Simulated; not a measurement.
# C2Cl2, PBE: a self-consistent calculation at fixed positions

Program: an electronic-structure code (development build), plane waves with its own PAW datasets. The cell is a known structure type with other elements put in, at an estimated volume. It was generated, and needn't be a real material.

## Input

Lengths are in Å, energies in eV and positions fractional. Keys for the starting density, mixing and convergence are left out.

```yaml
crystal:
  lattice:
    - [3.101236, 0.0, 0.0]
    - [-1.550618, 2.685755, 0.0]
    - [-1.550618, 0.895252, 8.283596]
  atoms:
    - { symbol: C, position: [0.2092, 0.7908, 0.6276] }
    - { symbol: C, position: [0.7908, 0.2092, 0.3724] }
    - { symbol: Cl, position: [0.3917, 0.6083, 0.1751] }
    - { symbol: Cl, position: [0.6083, 0.3917, 0.8249] }
kpoints:
  mp_grid: { grid: [7, 7, 2], shift: [0.0, 0.0, 0.5] }
magnetization:
  spin_polarized: false
scf:
  occupations: { method: fermi_dirac }
  lower_state_search: "off"
hamiltonian:
  pseudopotentials: { kind: paw }
  xc: pbe
basis:
  ecutwfc: 420
```

## Result

- Free energy: -2649.4842 eV per cell, -662.3711 eV per atom (its zero depends on the PAW datasets)
- Energy extrapolated to zero smearing: -2649.4456 eV per cell
- Valence electrons: 22
- k-points at the start of the run: 28
- Spin: not polarised

Electrons near each atom are the smooth valence density's integral over a sphere (radii in Å: C 1.06, Cl 1.28). The spheres may overlap, only waves up to 11 Å⁻¹ are summed, and the values aren't ionic charges.

| Atom | Electrons |
|---|---|
| C 1 | 2.90 |
| C 2 | 2.90 |
| Cl 3 | 6.02 |
| Cl 4 | 6.02 |

Long-wave Fourier components of the smooth valence density, as its integral over the cell times exp(-iG·r), in electrons:

| h k l | d, Å | Re | Im |
|---|---|---|---|
| 0 0 1 | 8.284 | 0.69 | 0.00 |
| 0 0 2 | 4.142 | -5.79 | 0.00 |
| 0 0 3 | 2.761 | -3.33 | 0.00 |
| 1 0 0 | 2.670 | -3.50 | 0.00 |
| 0 1 0 | 2.670 | -3.50 | 0.00 |
| 1 -1 -1 | 2.670 | -3.50 | 0.00 |
| 1 0 -1 | 2.625 | -1.85 | 0.00 |
| 0 1 1 | 2.625 | -1.85 | 0.00 |
| 1 -1 0 | 2.625 | -1.85 | 0.00 |
| 1 0 1 | 2.465 | -2.82 | 0.00 |
| 0 1 -1 | 2.465 | -2.82 | 0.00 |
| 1 -1 -2 | 2.465 | -2.82 | 0.00 |
| 1 0 -2 | 2.363 | 7.03 | 0.00 |
| 1 -1 1 | 2.363 | 7.03 | 0.00 |

This state isn't known to be the ground state.
